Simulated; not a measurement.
# Rh, LDA: a self-consistent calculation at fixed positions

Program: an electronic-structure code (development build), plane waves with its own PAW datasets. The cell is a known structure type with other elements put in, then strained and with its atoms displaced. It was generated, and needn't be a real material.

## Input

Lengths are in Å, energies in eV and positions fractional. Keys for the starting density, mixing and convergence are left out.

```yaml
crystal:
  lattice:
    - [-1.521655, 1.527832, 1.558419]
    - [1.534645, -1.550141, 1.593718]
    - [1.535904, 1.56439, -1.580728]
  atoms:
    - { symbol: Rh, position: [0.074201, 0.002057, 0.937375] }
kpoints:
  mp_grid: { grid: [8, 8, 8], shift: [0.0, 0.5, 0.0] }
magnetization:
  spin_polarized: false
scf:
  occupations: { method: fermi_dirac, width: 0.0198 }
  lower_state_search: "off"
hamiltonian:
  pseudopotentials: { kind: paw }
  xc: lda
basis:
  ecutwfc: 420
```

## Result

- Free energy: -6278.1400 eV per cell, -6278.1400 eV per atom (its zero depends on the PAW datasets)
- Energy extrapolated to zero smearing: -6278.1377 eV per cell
- Valence electrons: 17
- k-points at the start of the run: 256
- Spin: not polarised

Electrons near each atom are the smooth valence density's integral over a sphere (radii in Å: Rh 1.40). The spheres may overlap, only waves up to 11 Å⁻¹ are summed, and the values aren't ionic charges.

| Atom | Electrons |
|---|---|
| Rh 1 | 16.23 |

Long-wave Fourier components of the smooth valence density, as its integral over the cell times exp(-iG·r), in electrons:

| h k l | d, Å | Re | Im |
|---|---|---|---|
| 0 1 -1 | 2.223 | 7.08 | -3.05 |
| 0 1 0 | 2.209 | 7.64 | -0.10 |
| 1 0 0 | 2.192 | 6.76 | -3.40 |
| 1 0 -1 | 2.190 | 4.94 | -5.74 |
| 0 0 1 | 2.189 | 6.99 | 2.90 |
| 1 -1 0 | 2.168 | 6.71 | -3.27 |
| 1 1 -1 | 1.576 | 2.75 | -3.28 |
| 1 -1 1 | 1.546 | 4.09 | -0.24 |
| 1 -1 -1 | 1.535 | 2.68 | -3.03 |
| 0 2 -1 | 1.285 | 2.20 | -0.98 |
| 1 1 -2 | 1.281 | 0.72 | -2.28 |
| 1 1 0 | 1.276 | 2.09 | -1.09 |
| 0 1 -2 | 1.273 | 1.63 | -1.68 |
| 1 -2 1 | 1.268 | 2.32 | -0.11 |

This state isn't known to be the ground state.
